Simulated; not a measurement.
# SbMnCo2, PBE +U: a self-consistent calculation at fixed positions

Program: an electronic-structure code (development build), plane waves with its own PAW datasets. The cell is a slab in vacuum. It was generated, and needn't be a real material.

## Input

Lengths are in Å, energies in eV and positions fractional. Keys for the starting density, mixing and convergence are left out.

```yaml
crystal:
  lattice:
    - [4.166469, 0.0, 0.0]
    - [2.1037, 3.659019, 0.0]
    - [0.0, 0.0, 11.751193]
  atoms:
    - { symbol: Sb, position: [0.595725, 0.621624, 0.105773] }
    - { symbol: Mn, position: [0.319746, 0.228415, 0.277443] }
    - { symbol: Co, position: [0.237146, 0.334394, 0.033942] }
    - { symbol: Co, position: [0.947442, 0.97458, 0.180224] }
kpoints:
  mp_grid: { grid: [5, 5, 1], shift: [0.0, 0.0, 0.0] }
magnetization:
  spin_polarized: false
scf:
  occupations: { method: fermi_dirac }
hamiltonian:
  pseudopotentials: { kind: paw }
  xc: pbe
  hubbard:
    projectors: all-electron-ortho-atomic
    sites:
      - { species: Co, l: d, u_eff: 2.36 }
      - { species: Mn, l: d, u_eff: 6.02 }
basis:
  ecutwfc: 420
```

## Result

- Free energy: -20622.7226 eV per cell, -5155.6807 eV per atom (its zero depends on the PAW datasets)
- Energy extrapolated to zero smearing: -20622.6394 eV per cell
- Valence electrons: 64
- k-points at the start of the run: 13
- Spin: not polarised

Electrons near each atom are the smooth valence density's integral over a sphere (radii in Å: Sb 1.40, Mn 1.40, Co 1.39). The spheres may overlap, only waves up to 11 Å⁻¹ are summed, and the values aren't ionic charges.

| Atom | Electrons |
|---|---|
| Sb 1 | 13.33 |
| Mn 2 | 13.99 |
| Co 3 | 16.45 |
| Co 4 | 16.68 |

Eigenvalues of the Hubbard occupation matrices (for one spin):

- Mn 2 3d: 0.03 0.03 0.94 0.94 0.98
- Co 3 3d: 0.73 0.79 0.81 0.83 0.93
- Co 4 3d: 0.77 0.80 0.81 0.84 0.88

Long-wave Fourier components of the smooth valence density, as the integral over the cell of the density times exp(-iG·r), in electrons:

| h k l | d, Å | Re | Im |
|---|---|---|---|
| 0 0 1 | 11.751 | 32.1 | -41.8 |
| 0 0 2 | 5.876 | -5.41 | -26.4 |
| 0 0 3 | 3.917 | -0.98 | -4.30 |
| 0 1 0 | 3.659 | 0.85 | -14.0 |
| 1 1 0 | 3.630 | -9.01 | 5.85 |
| 1 0 0 | 3.612 | 0.92 | -13.7 |
| 0 1 1 | 3.494 | -14.3 | -10.9 |
| 0 1 -1 | 3.494 | 0.45 | 4.56 |
| 1 1 1 | 3.468 | 0.95 | 1.40 |
| 1 1 -1 | 3.468 | -7.70 | -0.82 |
| 1 0 1 | 3.453 | -4.52 | -7.25 |
| 1 0 -1 | 3.453 | 6.44 | -3.06 |
| 0 1 2 | 3.106 | -10.5 | -0.12 |
| 0 1 -2 | 3.106 | -23.5 | 0.26 |

This state isn't known to be the ground state. Spin polarisation was switched off, and a magnetic state may lie much lower.
